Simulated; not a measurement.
# NbPd3, PBE: a self-consistent calculation at fixed positions

Program: an electronic-structure code (development build), plane waves with its own PAW datasets. The cell is a known structure type with other elements put in, then strained and with its atoms displaced. It was generated, and needn't be a real material.

## Input

Lengths are in Å, energies in eV and positions fractional. Keys for the starting density, mixing and convergence are left out.

```yaml
crystal:
  lattice:
    - [-0.001372, 3.866433, 0.039438]
    - [3.851856, -0.001372, 0.049849]
    - [1.874223, 1.892167, -3.8764]
  atoms:
    - { symbol: Nb, position: [0.085452, 0.118382, 0.913922] }
    - { symbol: Pd, position: [0.54228, 0.509709, 0.054494] }
    - { symbol: Pd, position: [0.810748, 0.256006, 0.474618] }
    - { symbol: Pd, position: [0.331647, 0.812926, 0.386164] }
kpoints:
  mp_grid: { grid: [5, 5, 5], shift: [0.0, 0.0, 0.0] }
magnetization:
  spin_polarized: false
scf:
  occupations: { method: fermi_dirac }
  lower_state_search: "off"
hamiltonian:
  pseudopotentials: { kind: paw }
  xc: pbe
basis:
  ecutwfc: 420
```

## Result

- Free energy: -25469.8455 eV per cell, -6367.4614 eV per atom (its zero depends on the PAW datasets)
- Energy extrapolated to zero smearing: -25469.8095 eV per cell
- Valence electrons: 67
- k-points at the start of the run: 63
- Spin: not polarised

Electrons near each atom are the smooth valence density's integral over a sphere (radii in Å: Nb 1.40, Pd 1.40). The spheres may overlap, only waves up to 11 Å⁻¹ are summed, and the values aren't ionic charges.

| Atom | Electrons |
|---|---|
| Nb 1 | 11.45 |
| Pd 2 | 17.95 |
| Pd 3 | 17.69 |
| Pd 4 | 17.90 |

Long-wave Fourier components of the smooth valence density, as its integral over the cell times exp(-iG·r), in electrons:

| h k l | d, Å | Re | Im |
|---|---|---|---|
| 0 0 1 | 3.919 | -3.65 | -11.4 |
| 1 0 0 | 3.496 | -7.28 | 0.16 |
| 0 1 0 | 3.492 | -2.65 | -5.52 |
| 1 0 1 | 3.439 | -8.22 | 7.40 |
| 0 1 1 | 3.421 | -1.76 | 3.98 |
| 1 -1 0 | 2.730 | -4.36 | 3.93 |
| 1 1 1 | 2.727 | -8.02 | -5.90 |
| 1 1 0 | 2.274 | 23.1 | -17.8 |
| 1 -1 1 | 2.244 | 26.3 | 1.86 |
| 1 -1 -1 | 2.236 | 26.1 | -10.8 |
| 1 1 2 | 2.205 | 24.5 | -4.66 |
| 0 1 -1 | 2.189 | -12.7 | -2.02 |
| 1 0 -1 | 2.186 | -2.70 | -8.82 |
| 1 0 2 | 2.144 | 5.82 | 12.0 |

This state isn't known to be the ground state.
